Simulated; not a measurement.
# Ho2Ba2Fe4O9F, PBE: a self-consistent calculation at fixed positions

Program: an electronic-structure code (development build), plane waves with its own PAW datasets. The cell is a crystal's, with a point defect. It was generated, and needn't be a real material.

## Input

Lengths are in Å, energies in eV and positions fractional. Keys for the starting density, mixing and convergence are left out.

```yaml
crystal:
  lattice:
    - [3.880458, 3.891528, -0.151195]
    - [-4.057545, 4.069261, -0.124287]
    - [-0.02587, -0.265808, 7.462496]
  atoms:
    - { symbol: Ho, position: [0.999289, 0.008112, 0.507657], spin: 4.0 }
    - { symbol: Ho, position: [0.496619, 0.502264, 0.487121], spin: 4.0 }
    - { symbol: Ba, position: [0.985221, 0.991334, 0.00106] }
    - { symbol: Ba, position: [0.527181, 0.490488, 0.001391] }
    - { symbol: Fe, position: [0.513461, 0.995238, 0.25861], spin: -4.0 }
    - { symbol: Fe, position: [0.000129, 0.488964, 0.268813], spin: -4.0 }
    - { symbol: Fe, position: [0.511394, 0.027461, 0.751983], spin: -4.0 }
    - { symbol: Fe, position: [0.012816, 0.529677, 0.727515], spin: -4.0 }
    - { symbol: O, position: [0.489191, 0.983273, 0.995306] }
    - { symbol: O, position: [0.00471, 0.501369, 0.000922] }
    - { symbol: F, position: [0.74303, 0.252655, 0.316816] }
    - { symbol: O, position: [0.241899, 0.747607, 0.321966] }
    - { symbol: O, position: [0.745327, 0.241542, 0.691188] }
    - { symbol: O, position: [0.234158, 0.761468, 0.696859] }
    - { symbol: O, position: [0.261425, 0.236442, 0.327826] }
    - { symbol: O, position: [0.777302, 0.750504, 0.315236] }
    - { symbol: O, position: [0.262821, 0.238441, 0.662557] }
    - { symbol: O, position: [0.774795, 0.74245, 0.692107] }
kpoints:
  mp_grid: { grid: [4, 3, 3], shift: [0.5, 0.5, 0.0] }
magnetization:
  spin_polarized: true
scf:
  occupations: { method: fermi_dirac }
hamiltonian:
  pseudopotentials: { kind: paw }
  xc: pbe
basis:
  ecutwfc: 420
```

## Result

- Free energy: -58386.7297 eV per cell, -3243.7072 eV per atom (its zero depends on the PAW datasets)
- Energy extrapolated to zero smearing: -58386.5033 eV per cell
- Valence electrons: 187
- k-points at the start of the run: 18
- Spin: collinear
- Total spin moment of the cell: about 0.0 μB

Electrons near each atom are the smooth valence density's integral over a sphere (radii in Å: Ho 1.40, Ba 1.40, Fe 1.40, O 0.95, F 0.96). The spheres may overlap, only waves up to 11 Å⁻¹ are summed, and the values aren't ionic charges. The spin moments are the program's own, from other spheres that don't overlap.

| Atom | Electrons | Spin moment, μB |
|---|---|---|
| Ho 1 | 18.97 | 3.70 |
| Ho 2 | 18.91 | -3.63 |
| Ba 3 | 7.41 | 0.00 |
| Ba 4 | 7.40 | 0.00 |
| Fe 5 | 15.82 | 3.02 |
| Fe 6 | 15.88 | -3.01 |
| Fe 7 | 16.18 | -3.00 |
| Fe 8 | 16.19 | 2.89 |
| O 9 | 5.71 | -0.01 |
| O 10 | 5.64 | -0.03 |
| F 11 | 6.79 | 0.01 |
| O 12 | 5.65 | -0.01 |
| O 13 | 5.69 | -0.09 |
| O 14 | 5.69 | 0.08 |
| O 15 | 5.68 | 0.00 |
| O 16 | 5.68 | 0.00 |
| O 17 | 5.69 | -0.07 |
| O 18 | 5.70 | 0.08 |

Long-wave Fourier components of the smooth valence density, as its integral over the cell times exp(-iG·r), in electrons:

| h k l | d, Å | Re | Im |
|---|---|---|---|
| 0 0 1 | 7.449 | -34.2 | -1.16 |
| 0 1 0 | 5.742 | 1.14 | -1.23 |
| 1 0 0 | 5.489 | 1.55 | 2.73 |
| 0 1 -1 | 4.648 | 4.08 | -0.37 |
| 1 0 -1 | 4.540 | -5.01 | 0.23 |
| 0 1 1 | 4.453 | 0.61 | 5.42 |
| 1 0 1 | 4.307 | -1.41 | 4.39 |
| 1 1 0 | 3.970 | -18.0 | 7.69 |
| 1 -1 0 | 3.966 | -20.7 | -4.37 |
| 0 0 2 | 3.724 | -26.2 | 4.07 |
| 1 1 -1 | 3.611 | -20.4 | -0.90 |
| 1 -1 -1 | 3.514 | -32.9 | 0.06 |
| 1 -1 1 | 3.487 | -22.7 | -0.19 |
| 1 1 1 | 3.405 | -32.3 | -1.46 |

This state isn't known to be the ground state. An open f shell has many self-consistent states, and a run often ends in a higher one.
